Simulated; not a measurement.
# Bi4Pb2CdS9Se, r2SCAN: a self-consistent calculation at fixed positions

Program: an electronic-structure code (development build), plane waves with its own PAW datasets. The cell is a crystal's, with a point defect. It was generated, and needn't be a real material.

## Input

Lengths are in Å, energies in eV and positions fractional. Keys for the starting density, mixing and convergence are left out.

```yaml
crystal:
  lattice:
    - [-0.022868, 4.039351, 0.00763]
    - [6.684451, -2.057179, 0.038867]
    - [2.53774, -0.043201, -14.992468]
  atoms:
    - { symbol: Bi, position: [0.773881, 0.481122, 0.870646] }
    - { symbol: Bi, position: [0.25923, 0.508845, 0.120081] }
    - { symbol: Bi, position: [0.355059, 0.719936, 0.554351] }
    - { symbol: Bi, position: [0.613105, 0.318075, 0.44176] }
    - { symbol: Pb, position: [0.064339, 0.073978, 0.681396] }
    - { symbol: Pb, position: [0.940537, 0.911205, 0.317406] }
    - { symbol: Cd, position: [0.97725, 0.991218, 0.013819] }
    - { symbol: S, position: [0.63694, 0.267008, 0.043603] }
    - { symbol: S, position: [0.342386, 0.735859, 0.967368] }
    - { symbol: S, position: [0.120084, 0.203482, 0.853936] }
    - { symbol: S, position: [0.86916, 0.766724, 0.155443] }
    - { symbol: S, position: [0.990042, 0.990482, 0.498948] }
    - { symbol: S, position: [0.643889, 0.386315, 0.618308] }
    - { symbol: S, position: [0.297606, 0.633069, 0.385321] }
    - { symbol: S, position: [0.382769, 0.829859, 0.727803] }
    - { symbol: S, position: [0.575264, 0.194836, 0.265198] }
    - { symbol: Se, position: [0.167711, 0.916338, 0.849311] }
kpoints:
  mp_grid: { grid: [5, 3, 2], shift: [0.0, 0.5, 0.0] }
magnetization:
  spin_polarized: false
scf:
  occupations: { method: gaussian, width: 0.1881 }
  lower_state_search: "off"
hamiltonian:
  pseudopotentials: { kind: paw }
  xc: r2scan
basis:
  ecutwfc: 500
```

## Result

- Free energy: -95385.8223 eV per cell, -5610.9307 eV per atom (its zero depends on the PAW datasets)
- Energy extrapolated to zero smearing: -95385.7730 eV per cell
- Valence electrons: 178
- k-points at the start of the run: 16
- Spin: not polarised

Electrons near each atom are the smooth valence density's integral over a sphere (radii in Å: Bi 1.40, Pb 1.40, Cd 1.40, S 1.32, Se 1.40). The spheres may overlap, only waves up to 11 Å⁻¹ are summed, and the values aren't ionic charges.

| Atom | Electrons |
|---|---|
| Bi 1 | 12.65 |
| Bi 2 | 12.67 |
| Bi 3 | 12.66 |
| Bi 4 | 12.59 |
| Pb 5 | 12.12 |
| Pb 6 | 11.95 |
| Cd 7 | 18.73 |
| S 8 | 5.25 |
| S 9 | 5.48 |
| S 10 | 5.59 |
| S 11 | 5.37 |
| S 12 | 5.34 |
| S 13 | 5.25 |
| S 14 | 5.28 |
| S 15 | 5.50 |
| S 16 | 5.20 |
| Se 17 | 15.65 |

Long-wave Fourier components of the smooth valence density, as its integral over the cell times exp(-iG·r), in electrons:

| h k l | d, Å | Re | Im |
|---|---|---|---|
| 0 0 1 | 15.008 | 13.1 | 10.6 |
| 0 0 2 | 7.504 | 19.4 | 10.3 |
| 0 1 0 | 6.586 | 21.4 | 9.92 |
| 0 1 1 | 6.422 | 5.25 | 13.2 |
| 0 1 -1 | 5.704 | 7.07 | -7.81 |
| 0 1 2 | 5.398 | -4.43 | 7.05 |
| 0 0 3 | 5.003 | -0.93 | -1.81 |
| 0 1 -2 | 4.598 | -6.59 | -7.12 |
| 0 1 3 | 4.333 | 19.0 | -2.38 |
| 1 -1 0 | 3.873 | 18.0 | -16.5 |
| 1 0 0 | 3.850 | 21.0 | -11.4 |
| 1 -1 -1 | 3.797 | -0.68 | 0.77 |
| 1 0 1 | 3.769 | 34.5 | 2.69 |
| 0 0 4 | 3.752 | -12.6 | -13.6 |

This state isn't known to be the ground state.
